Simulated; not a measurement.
# Sc6Sb2Fe, PBE +U: a self-consistent calculation at fixed positions

Program: an electronic-structure code (development build), plane waves with its own PAW datasets. The cell is strained, with displaced atoms. It was generated, and needn't be a real material.

## Input

Lengths are in Å, energies in eV and positions fractional. Keys for the starting density, mixing and convergence are left out.

```yaml
crystal:
  lattice:
    - [3.800872, 6.56964, 0.052934]
    - [-3.82298, 6.582404, -0.028769]
    - [0.042397, 0.00724, 3.917385]
  atoms:
    - { symbol: Sc, position: [0.245815, 0.747945, 0.006773] }
    - { symbol: Sc, position: [0.771864, 0.99775, 0.050196] }
    - { symbol: Sc, position: [0.016167, 0.210049, 0.989726] }
    - { symbol: Sb, position: [0.350745, 0.343549, 0.00736] }
    - { symbol: Sb, position: [0.689176, 0.638701, 0.021653] }
    - { symbol: Sc, position: [0.597806, 0.39332, 0.464899] }
    - { symbol: Sc, position: [0.416518, 0.989976, 0.53076] }
    - { symbol: Sc, position: [0.999184, 0.621827, 0.492537] }
    - { symbol: Fe, position: [0.029344, 0.983627, 0.489634] }
kpoints:
  mp_grid: { grid: [3, 3, 5], shift: [0.0, 0.0, 0.5] }
magnetization:
  spin_polarized: false
scf:
  occupations: { method: fermi_dirac }
  lower_state_search: "off"
hamiltonian:
  pseudopotentials: { kind: paw }
  xc: pbe
  hubbard:
    projectors: all-electron-ortho-atomic
    sites: [{ species: Fe, l: d, u_eff: 2.3 }]
basis:
  ecutwfc: 420
```

## Result

- Free energy: -30266.7200 eV per cell, -3362.9689 eV per atom (its zero depends on the PAW datasets)
- Energy extrapolated to zero smearing: -30266.5716 eV per cell
- Valence electrons: 112
- k-points at the start of the run: 23
- Spin: not polarised

Electrons near each atom are the smooth valence density's integral over a sphere (radii in Å: Sc 1.40, Sb 1.40, Fe 1.40). The spheres may overlap, only waves up to 11 Å⁻¹ are summed, and the values aren't ionic charges.

| Atom | Electrons |
|---|---|
| Sc 1 | 9.70 |
| Sc 2 | 9.62 |
| Sc 3 | 9.63 |
| Sb 4 | 13.36 |
| Sb 5 | 13.31 |
| Sc 6 | 9.56 |
| Sc 7 | 9.43 |
| Sc 8 | 9.49 |
| Fe 9 | 15.81 |

Eigenvalues of the Hubbard occupation matrices (for one spin):

- Fe 9 3d: 0.63 0.67 0.69 0.76 0.80

Long-wave Fourier components of the smooth valence density, as its integral over the cell times exp(-iG·r), in electrons:

| h k l | d, Å | Re | Im |
|---|---|---|---|
| 0 1 0 | 6.605 | 6.02 | 2.39 |
| 1 0 0 | 6.585 | 6.52 | -1.41 |
| 1 1 0 | 6.576 | 11.0 | 1.79 |
| 0 0 1 | 3.917 | 8.25 | -5.67 |
| 1 -1 0 | 3.811 | 19.3 | -8.88 |
| 1 2 0 | 3.806 | 15.8 | -5.02 |
| 2 1 0 | 3.795 | 18.2 | -4.76 |
| 1 0 1 | 3.397 | -4.81 | 1.57 |
| 0 1 -1 | 3.394 | -12.8 | -3.70 |
| 1 1 1 | 3.371 | -4.61 | -2.73 |
| 1 1 -1 | 3.360 | -10.2 | 3.16 |
| 0 1 1 | 3.344 | -11.4 | -1.63 |
| 1 0 -1 | 3.336 | -13.0 | 1.84 |
| 0 2 0 | 3.302 | 9.04 | -0.71 |

This state isn't known to be the ground state.
